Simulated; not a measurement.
# Hf3CaC4, r2SCAN: a self-consistent calculation at fixed positions

Program: an electronic-structure code (development build), plane waves with its own PAW datasets. The cell is a known structure type with other elements put in, then strained and with its atoms displaced. It was generated, and needn't be a real material.

## Input

Lengths are in Å, energies in eV and positions fractional. Keys for the starting density, mixing and convergence are left out.

```yaml
crystal:
  lattice:
    - [0.028665, 4.584034, -0.017137]
    - [3.524618, 0.022191, 0.020225]
    - [1.740824, 2.326606, -6.238816]
  atoms:
    - { symbol: Hf, position: [0.982258, 0.497229, 0.986321] }
    - { symbol: Hf, position: [0.699859, 0.692916, 0.620249] }
    - { symbol: Hf, position: [0.304365, 0.329293, 0.385473] }
    - { symbol: Ca, position: [0.479759, 0.926906, 0.016016] }
    - { symbol: C, position: [0.018002, 0.864377, 0.251902] }
    - { symbol: C, position: [0.729163, 0.860242, 0.260804] }
    - { symbol: C, position: [0.950218, 0.113494, 0.73529] }
    - { symbol: C, position: [0.312421, 0.12582, 0.743483] }
kpoints:
  mp_grid: { grid: [4, 5, 3], shift: [0.5, 0.5, 0.0] }
magnetization:
  spin_polarized: false
scf:
  occupations: { method: fermi_dirac }
  lower_state_search: "off"
hamiltonian:
  pseudopotentials: { kind: paw }
  xc: r2scan
basis:
  ecutwfc: 500
```

## Result

- Free energy: -50026.4773 eV per cell, -6253.3097 eV per atom (its zero depends on the PAW datasets)
- Energy extrapolated to zero smearing: -50026.4267 eV per cell
- Valence electrons: 104
- k-points at the start of the run: 30
- Spin: not polarised

Electrons near each atom are the smooth valence density's integral over a sphere (radii in Å: Hf 1.40, Ca 1.40, C 1.06). The spheres may overlap, only waves up to 11 Å⁻¹ are summed, and the values aren't ionic charges.

| Atom | Electrons |
|---|---|
| Hf 1 | 24.13 |
| Hf 2 | 24.16 |
| Hf 3 | 24.07 |
| Ca 4 | 9.47 |
| C 5 | 4.43 |
| C 6 | 4.40 |
| C 7 | 3.95 |
| C 8 | 3.90 |

Long-wave Fourier components of the smooth valence density, as its integral over the cell times exp(-iG·r), in electrons:

| h k l | d, Å | Re | Im |
|---|---|---|---|
| 0 0 1 | 6.240 | -3.46 | 1.80 |
| 1 0 1 | 4.313 | 0.78 | 3.34 |
| 1 0 0 | 4.292 | 4.31 | 2.38 |
| 0 1 0 | 3.402 | -21.3 | 3.99 |
| 0 1 1 | 3.381 | -16.8 | 1.73 |
| 0 0 2 | 3.120 | 16.9 | 1.43 |
| 1 0 2 | 3.092 | 39.6 | 2.79 |
| 1 0 -1 | 3.069 | 39.0 | -0.11 |
| 1 1 1 | 2.811 | 16.4 | -9.18 |
| 1 -1 0 | 2.777 | 16.0 | 1.63 |
| 0 1 -1 | 2.704 | 11.5 | 2.02 |
| 0 1 2 | 2.674 | 10.4 | -5.26 |
| 1 1 0 | 2.567 | -42.2 | -1.91 |
| 1 1 2 | 2.559 | -42.6 | -4.95 |

This state isn't known to be the ground state.
